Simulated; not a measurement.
# Na4Ag2Sb2, PBE with spin-orbit coupling: a self-consistent calculation at fixed positions

Program: an electronic-structure code (development build), plane waves with its own PAW datasets. The cell matches entry 7209348 of the Crystallography Open Database, at 0.976 times its volume per atom.

## Input

Lengths are in Å, energies in eV and positions fractional. Keys for the starting density, mixing and convergence are left out.

```yaml
crystal:
  lattice:
    - [4.608746, 3.919815, 0.0]
    - [4.608746, -3.919815, 0.0]
    - [0.0, 0.0, -5.726709]
  atoms:
    - { symbol: Na, position: [0.6752, 0.9706, 0.75] }
    - { symbol: Na, position: [0.3248, 0.0294, 0.25] }
    - { symbol: Na, position: [0.9706, 0.6752, 0.25] }
    - { symbol: Na, position: [0.0294, 0.3248, 0.75] }
    - { symbol: Ag, position: [0.5, 0.5, 0.0] }
    - { symbol: Ag, position: [0.5, 0.5, 0.5] }
    - { symbol: Sb, position: [0.2127, 0.7873, 0.75] }
    - { symbol: Sb, position: [0.7873, 0.2127, 0.25] }
kpoints:
  mp_grid: { grid: [3, 3, 3], shift: [0.0, 0.0, 0.5] }
magnetization:
  noncollinear: true
  spin_orbit: true
scf:
  occupations: { method: fermi_dirac }
hamiltonian:
  pseudopotentials: { kind: paw_fr }
  xc: pbe
basis:
  ecutwfc: 420
```

## Result

- Free energy: -34108.3452 eV per cell, -4263.5432 eV per atom (its zero depends on the PAW datasets)
- Energy extrapolated to zero smearing: -34108.3442 eV per cell
- Valence electrons: 104
- k-points at the start of the run: 8
- Spin: spinor wavefunctions, with every site's spin moment under 0.01 μB

Electrons near each atom are the smooth valence density's integral over a sphere (radii in Å: Na 1.40, Ag 1.40, Sb 1.40). The spheres may overlap, only waves up to 11 Å⁻¹ are summed, and the values aren't ionic charges.

| Atom | Electrons |
|---|---|
| Na 1 | 8.25 |
| Na 2 | 8.25 |
| Na 3 | 8.25 |
| Na 4 | 8.25 |
| Ag 5 | 18.11 |
| Ag 6 | 18.11 |
| Sb 7 | 13.22 |
| Sb 8 | 13.22 |

Long-wave Fourier components of the smooth valence density, as its integral over the cell times exp(-iG·r), in electrons:

| h k l | d, Å | Re | Im |
|---|---|---|---|
| 0 1 0 | 5.972 | -19.4 | 0.00 |
| 1 0 0 | 5.972 | -19.4 | 0.00 |
| 1 1 0 | 4.609 | 36.6 | 0.00 |
| 0 1 1 | 4.133 | -11.2 | 0.00 |
| 0 1 -1 | 4.133 | 11.2 | 0.00 |
| 1 0 1 | 4.133 | 11.2 | 0.00 |
| 1 0 -1 | 4.133 | -11.2 | 0.00 |
| 1 -1 0 | 3.920 | 1.94 | 0.00 |
| 1 -1 1 | 3.235 | -17.6 | 0.00 |
| 1 -1 -1 | 3.235 | 17.6 | 0.00 |
| 0 2 0 | 2.986 | 14.0 | 0.00 |
| 2 0 0 | 2.986 | 14.0 | 0.00 |
| 0 0 2 | 2.863 | -18.8 | 0.00 |
| 1 2 0 | 2.861 | -35.7 | 0.00 |

This state isn't known to be the ground state.
